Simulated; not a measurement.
# Se6Tl6B2, PBE: a self-consistent calculation at fixed positions

Program: an electronic-structure code (development build), plane waves with its own PAW datasets. The cell is strained, with displaced atoms. It was generated, and needn't be a real material.

## Input

Lengths are in Å, energies in eV and positions fractional. Keys for the starting density, mixing and convergence are left out.

```yaml
crystal:
  lattice:
    - [5.686577, 0.044085, -0.18583]
    - [0.080262, 10.074785, -0.057842]
    - [-1.155351, -0.046094, 6.972495]
  atoms:
    - { symbol: Se, position: [0.688749, 0.239404, 0.454679] }
    - { symbol: Se, position: [0.27633, 0.745658, 0.55299] }
    - { symbol: Se, position: [0.240947, 0.074537, 0.183593] }
    - { symbol: Se, position: [0.775483, 0.579994, 0.83638] }
    - { symbol: Se, position: [0.748295, 0.902415, 0.819809] }
    - { symbol: Se, position: [0.248134, 0.433193, 0.160194] }
    - { symbol: Tl, position: [0.728012, 0.547331, 0.334267] }
    - { symbol: Tl, position: [0.256501, 0.061075, 0.649042] }
    - { symbol: Tl, position: [0.284974, 0.442346, 0.694795] }
    - { symbol: Tl, position: [0.772723, 0.933, 0.361135] }
    - { symbol: Tl, position: [0.785819, 0.253637, 0.962757] }
    - { symbol: Tl, position: [0.192155, 0.74605, 0.025196] }
    - { symbol: B, position: [0.39278, 0.252075, 0.252167] }
    - { symbol: B, position: [0.574959, 0.73288, 0.751176] }
kpoints:
  mp_grid: { grid: [3, 2, 3], shift: [0.0, 0.5, 0.0] }
magnetization:
  spin_polarized: false
scf:
  occupations: { method: fermi_dirac }
  lower_state_search: "off"
hamiltonian:
  pseudopotentials: { kind: paw }
  xc: pbe
basis:
  ecutwfc: 420
```

## Result

- Free energy: -101795.0371 eV per cell, -7271.0741 eV per atom (its zero depends on the PAW datasets)
- Energy extrapolated to zero smearing: -101795.0363 eV per cell
- Valence electrons: 180
- k-points at the start of the run: 9
- Spin: not polarised

Electrons near each atom are the smooth valence density's integral over a sphere (radii in Å: Se 1.40, Tl 1.40, B 1.15). The spheres may overlap, only waves up to 11 Å⁻¹ are summed, and the values aren't ionic charges.

| Atom | Electrons |
|---|---|
| Se 1 | 15.06 |
| Se 2 | 15.06 |
| Se 3 | 15.05 |
| Se 4 | 15.16 |
| Se 5 | 15.08 |
| Se 6 | 15.04 |
| Tl 7 | 11.16 |
| Tl 8 | 11.16 |
| Tl 9 | 11.15 |
| Tl 10 | 11.14 |
| Tl 11 | 11.13 |
| Tl 12 | 11.16 |
| B 13 | 2.80 |
| B 14 | 2.97 |

Long-wave Fourier components of the smooth valence density, as its integral over the cell times exp(-iG·r), in electrons:

| h k l | d, Å | Re | Im |
|---|---|---|---|
| 0 1 0 | 10.073 | -2.13 | 2.75 |
| 0 0 1 | 6.931 | -1.76 | 2.86 |
| 0 1 -1 | 5.738 | 12.7 | 2.45 |
| 0 1 1 | 5.682 | -28.4 | -0.47 |
| 1 0 0 | 5.579 | -5.09 | -0.92 |
| 0 2 0 | 5.037 | 7.44 | -0.98 |
| 1 1 0 | 4.909 | 5.12 | 5.81 |
| 1 -1 0 | 4.853 | -0.03 | -5.35 |
| 1 0 -1 | 4.832 | 27.8 | -0.37 |
| 1 1 -1 | 4.389 | -15.8 | 2.25 |
| 1 -1 -1 | 4.324 | 15.7 | 3.54 |
| 0 2 -1 | 4.095 | 9.06 | 7.74 |
| 0 2 1 | 4.054 | 3.39 | -2.46 |
| 1 0 1 | 3.982 | 0.45 | -1.93 |

This state isn't known to be the ground state.
